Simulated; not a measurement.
# Fe4Si2, r2SCAN: a self-consistent calculation at fixed positions

Program: an electronic-structure code (development build), plane waves with its own PAW datasets. The cell matches entry 9014528 of the Crystallography Open Database, at 0.984 times its volume per atom.

## Input

Lengths are in Å, energies in eV and positions fractional. Keys for the starting density, mixing and convergence are left out.

```yaml
crystal:
  lattice:
    - [4.03046914, 0.0, 0.0]
    - [-2.01523457, 3.49048376, 0.0]
    - [0.0, 0.0, 5.05798015]
  atoms:
    - { symbol: Fe, position: [0.0, 0.0, 0.0] }
    - { symbol: Fe, position: [0.0, 0.0, 0.5] }
    - { symbol: Fe, position: [0.33333, 0.66667, 0.78] }
    - { symbol: Fe, position: [0.66667, 0.33333, 0.22] }
    - { symbol: Si, position: [0.33333, 0.66667, 0.28] }
    - { symbol: Si, position: [0.66667, 0.33333, 0.72] }
kpoints:
  mp_grid: { grid: [5, 5, 4], shift: [0.0, 0.0, 0.0] }
magnetization:
  spin_polarized: false
scf:
  occupations: { method: cold, width: 0.0109 }
  lower_state_search: "off"
hamiltonian:
  pseudopotentials: { kind: paw }
  xc: r2scan
basis:
  ecutwfc: 500
```

## Result

- Free energy: -19219.6287 eV per cell, -3203.2715 eV per atom (its zero depends on the PAW datasets)
- Energy extrapolated to zero smearing: -19219.6288 eV per cell
- Valence electrons: 72
- k-points at the start of the run: 17
- Spin: not polarised

Electrons near each atom are the smooth valence density's integral over a sphere (radii in Å: Fe 1.40, Si 1.40). The spheres may overlap, only waves up to 11 Å⁻¹ are summed, and the values aren't ionic charges.

| Atom | Electrons |
|---|---|
| Fe 1 | 15.89 |
| Fe 2 | 15.95 |
| Fe 3 | 16.14 |
| Fe 4 | 16.14 |
| Si 5 | 3.75 |
| Si 6 | 3.75 |

Long-wave Fourier components of the smooth valence density, as its integral over the cell times exp(-iG·r), in electrons:

| h k l | d, Å | Re | Im |
|---|---|---|---|
| 0 0 1 | 5.058 | 4.28 | 0.00 |
| 0 1 0 | 3.490 | 10.9 | 0.00 |
| 1 0 0 | 3.490 | 10.9 | 0.00 |
| 1 -1 0 | 3.490 | 10.9 | 0.00 |
| 0 1 1 | 2.873 | -19.4 | 0.00 |
| 0 1 -1 | 2.873 | 15.6 | 0.00 |
| 1 0 1 | 2.873 | 15.6 | 0.00 |
| 1 0 -1 | 2.873 | -19.4 | 0.00 |
| 1 -1 1 | 2.873 | -19.4 | 0.00 |
| 1 -1 -1 | 2.873 | 15.6 | 0.00 |
| 0 0 2 | 2.529 | 0.29 | 0.00 |
| 0 1 2 | 2.048 | 19.7 | 0.00 |
| 0 1 -2 | 2.048 | 30.6 | 0.00 |
| 1 0 2 | 2.048 | 30.6 | 0.00 |

This state isn't known to be the ground state.
